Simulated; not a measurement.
# Br6TeK2, PBE: a self-consistent calculation at fixed positions

Program: an electronic-structure code (development build), plane waves with its own PAW datasets. The cell is strained, with displaced atoms. It was generated, and needn't be a real material.

## Input

Lengths are in Å, energies in eV and positions fractional. Keys for the starting density, mixing and convergence are left out.

```yaml
crystal:
  lattice:
    - [-0.052347, 5.402611, 5.461222]
    - [5.310923, -0.037658, 5.446534]
    - [5.200456, 5.277455, 0.072809]
  atoms:
    - { symbol: Br, position: [0.776153, 0.222574, 0.278753] }
    - { symbol: Br, position: [0.23648, 0.710398, 0.245934] }
    - { symbol: Br, position: [0.231255, 0.692599, 0.810177] }
    - { symbol: Br, position: [0.764632, 0.22776, 0.769888] }
    - { symbol: Br, position: [0.274011, 0.258839, 0.73868] }
    - { symbol: Br, position: [0.705467, 0.74185, 0.282064] }
    - { symbol: Te, position: [0.006494, 0.013569, 0.968964] }
    - { symbol: K, position: [0.226796, 0.256049, 0.218551] }
    - { symbol: K, position: [0.789041, 0.733413, 0.754179] }
kpoints:
  mp_grid: { grid: [3, 3, 3], shift: [0.0, 0.5, 0.5] }
magnetization:
  spin_polarized: false
scf:
  occupations: { method: fermi_dirac, width: 0.0129 }
  lower_state_search: "off"
hamiltonian:
  pseudopotentials: { kind: paw }
  xc: pbe
basis:
  ecutwfc: 420
```

## Result

- Free energy: -26762.5632 eV per cell, -2973.6181 eV per atom (its zero depends on the PAW datasets)
- Energy extrapolated to zero smearing: -26762.5632 eV per cell
- Valence electrons: 76
- k-points at the start of the run: 14
- Spin: not polarised

Electrons near each atom are the smooth valence density's integral over a sphere (radii in Å: Br 1.40, Te 1.40, K 1.40). The spheres may overlap, only waves up to 11 Å⁻¹ are summed, and the values aren't ionic charges.

| Atom | Electrons |
|---|---|
| Br 1 | 6.04 |
| Br 2 | 6.07 |
| Br 3 | 6.09 |
| Br 4 | 6.19 |
| Br 5 | 6.01 |
| Br 6 | 5.99 |
| Te 7 | 13.93 |
| K 8 | 7.79 |
| K 9 | 7.78 |

Long-wave Fourier components of the smooth valence density, as its integral over the cell times exp(-iG·r), in electrons:

| h k l | d, Å | Re | Im |
|---|---|---|---|
| 1 0 0 | 6.253 | 16.7 | -0.94 |
| 0 1 0 | 6.232 | 10.2 | -1.36 |
| 1 1 1 | 6.170 | 9.41 | 1.00 |
| 0 0 1 | 6.061 | 15.3 | 2.16 |
| 1 1 0 | 5.417 | 8.89 | 2.50 |
| 1 0 1 | 5.356 | 9.65 | -1.16 |
| 0 1 1 | 5.280 | 9.10 | 0.65 |
| 2 1 1 | 3.841 | 14.2 | -1.51 |
| 1 -1 0 | 3.819 | 14.6 | 4.05 |
| 1 2 1 | 3.802 | 14.2 | 1.78 |
| 0 1 -1 | 3.778 | 13.1 | -2.08 |
| 1 0 -1 | 3.760 | 15.2 | -6.78 |
| 1 1 2 | 3.704 | 14.1 | 5.75 |
| 2 2 1 | 3.271 | 16.2 | 0.07 |

This state isn't known to be the ground state.
